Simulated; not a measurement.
# Rh4Dy8, PBE: a self-consistent calculation at fixed positions

Program: an electronic-structure code (development build), plane waves with its own PAW datasets. The cell is a known structure type with other elements put in, at an estimated volume. It was generated, and needn't be a real material.

## Input

Lengths are in Å, energies in eV and positions fractional. Keys for the starting density, mixing and convergence are left out.

```yaml
crystal:
  lattice:
    - [5.92070259, 0.0, 4.09476021]
    - [0.0, 5.92070259, 0.0]
    - [5.92070259, 0.0, -4.09476021]
  atoms:
    - { symbol: Rh, position: [0.0, 0.0, 0.0], spin: 1.0 }
    - { symbol: Rh, position: [0.5, 0.0, 0.5], spin: -1.0 }
    - { symbol: Rh, position: [0.0, 0.5, 0.5], spin: 1.0 }
    - { symbol: Rh, position: [0.5, 0.5, 0.0], spin: -1.0 }
    - { symbol: Dy, position: [0.1529, 0.3058, 0.1529], spin: 5.0 }
    - { symbol: Dy, position: [0.6529, 0.3058, 0.6529], spin: -5.0 }
    - { symbol: Dy, position: [0.3471, 0.8058, 0.8471], spin: 5.0 }
    - { symbol: Dy, position: [0.8471, 0.8058, 0.3471], spin: -5.0 }
    - { symbol: Dy, position: [0.3471, 0.6942, 0.3471], spin: 5.0 }
    - { symbol: Dy, position: [0.8471, 0.6942, 0.8471], spin: -5.0 }
    - { symbol: Dy, position: [0.1529, 0.1942, 0.6529], spin: 5.0 }
    - { symbol: Dy, position: [0.6529, 0.1942, 0.1529], spin: -5.0 }
kpoints:
  mp_grid: { grid: [3, 3, 3], shift: [0.0, 0.5, 0.0] }
magnetization:
  spin_polarized: true
scf:
  occupations: { method: fermi_dirac }
hamiltonian:
  pseudopotentials: { kind: paw }
  xc: pbe
basis:
  ecutwfc: 420
```

## Result

- Free energy: -110457.5487 eV per cell, -9204.7957 eV per atom (its zero depends on the PAW datasets)
- Energy extrapolated to zero smearing: -110456.9350 eV per cell
- Valence electrons: 228
- k-points at the start of the run: 10
- Spin: collinear

Electrons near each atom are the smooth valence density's integral over a sphere (radii in Å: Rh 1.40, Dy 1.40). The spheres may overlap, only waves up to 11 Å⁻¹ are summed, and the values aren't ionic charges. The spin moments are the program's own, from other spheres that don't overlap.

| Atom | Electrons | Spin moment, μB |
|---|---|---|
| Rh 1 | 16.78 | 0.00 |
| Rh 2 | 16.78 | 0.00 |
| Rh 3 | 16.78 | 0.00 |
| Rh 4 | 16.78 | 0.00 |
| Dy 5 | 18.09 | 4.66 |
| Dy 6 | 18.09 | -4.66 |
| Dy 7 | 18.09 | 4.66 |
| Dy 8 | 18.09 | -4.66 |
| Dy 9 | 18.09 | 4.66 |
| Dy 10 | 18.09 | -4.66 |
| Dy 11 | 18.09 | 4.66 |
| Dy 12 | 18.09 | -4.66 |

Long-wave Fourier components of the smooth valence density, as its integral over the cell times exp(-iG·r), in electrons:

| h k l | d, Å | Re | Im |
|---|---|---|---|
| 1 1 1 | 4.187 | 68.0 | 0.00 |
| 1 -1 1 | 4.187 | 68.0 | 0.00 |
| 0 0 2 | 3.368 | 9.84 | 0.00 |
| 1 1 -1 | 3.368 | 9.81 | 0.00 |
| 1 -1 -1 | 3.368 | 9.81 | 0.00 |
| 2 0 0 | 3.368 | 9.85 | 0.00 |
| 0 2 0 | 2.960 | -33.8 | 0.00 |
| 2 0 2 | 2.960 | -33.8 | 0.00 |
| 0 1 2 | 2.927 | -87.2 | 0.00 |
| 0 1 -2 | 2.927 | 87.2 | 0.00 |
| 2 1 0 | 2.927 | -87.2 | 0.00 |
| 2 -1 0 | 2.927 | 87.2 | 0.00 |
| 1 2 1 | 2.648 | 55.5 | 0.00 |
| 1 -2 1 | 2.648 | -55.5 | 0.00 |

This state isn't known to be the ground state. An open f shell has many self-consistent states, and a run often ends in a higher one.
